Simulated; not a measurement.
# Ge2YbRh2, a composed functional: a self-consistent calculation at fixed positions

Program: an electronic-structure code (development build), plane waves with its own PAW datasets. The cell matches entry 1538027 of the Crystallography Open Database, at 1.031 times its volume per atom.

## Input

Lengths are in Å, energies in eV and positions fractional. Keys for the starting density, mixing and convergence are left out.

```yaml
crystal:
  lattice:
    - [0.0, 4.103202, 0.0]
    - [4.103202, 0.0, 0.0]
    - [2.051601, 2.051601, -5.083545]
  atoms:
    - { symbol: Ge, position: [0.375, 0.375, 0.25] }
    - { symbol: Ge, position: [0.625, 0.625, 0.75] }
    - { symbol: Yb, position: [0.0, 0.0, 0.0] }
    - { symbol: Rh, position: [0.75, 0.25, 0.5] }
    - { symbol: Rh, position: [0.25, 0.75, 0.5] }
kpoints:
  mp_grid: { grid: [5, 5, 4], shift: [0.0, 0.0, 0.0] }
magnetization:
  spin_polarized: false
scf:
  occupations: { method: fermi_dirac }
  lower_state_search: "off"
hamiltonian:
  pseudopotentials: { kind: paw }
  xc:
    exchange: { pbe: { weight: 1.0, kappa: 1.206, mu: 0.229 } }
    correlation: { pbe: { weight: 1.0, beta: 0.0473 } }
basis:
  ecutwfc: 420
```

## Result

- Free energy: -35297.2543 eV per cell, -7059.4509 eV per atom (its zero depends on the PAW datasets)
- Energy extrapolated to zero smearing: -35297.1875 eV per cell
- Valence electrons: 86
- k-points at the start of the run: 33
- Spin: not polarised

Electrons near each atom are the smooth valence density's integral over a sphere (radii in Å: Ge 1.40, Yb 1.40, Rh 1.40). The spheres may overlap, only waves up to 11 Å⁻¹ are summed, and the values aren't ionic charges.

| Atom | Electrons |
|---|---|
| Ge 1 | 13.47 |
| Ge 2 | 13.47 |
| Yb 3 | 22.08 |
| Rh 4 | 16.57 |
| Rh 5 | 16.57 |

Long-wave Fourier components of the smooth valence density, as its integral over the cell times exp(-iG·r), in electrons:

| h k l | d, Å | Re | Im |
|---|---|---|---|
| 0 0 1 | 5.083 | -8.20 | 0.00 |
| 0 1 0 | 3.805 | 3.14 | 0.00 |
| 0 1 1 | 3.805 | 3.14 | 0.00 |
| 1 0 0 | 3.805 | 3.14 | 0.00 |
| 1 0 1 | 3.805 | 3.14 | 0.00 |
| 1 1 1 | 2.901 | 14.2 | 0.00 |
| 1 -1 0 | 2.901 | 14.2 | 0.00 |
| 0 1 2 | 2.613 | 27.6 | 0.00 |
| 0 1 -1 | 2.613 | 27.6 | 0.00 |
| 1 0 2 | 2.613 | 27.6 | 0.00 |
| 1 0 -1 | 2.613 | 27.6 | 0.00 |
| 0 0 2 | 2.542 | 15.4 | 0.00 |
| 1 1 0 | 2.520 | 32.7 | 0.00 |
| 1 1 2 | 2.520 | 32.7 | 0.00 |

This state isn't known to be the ground state.
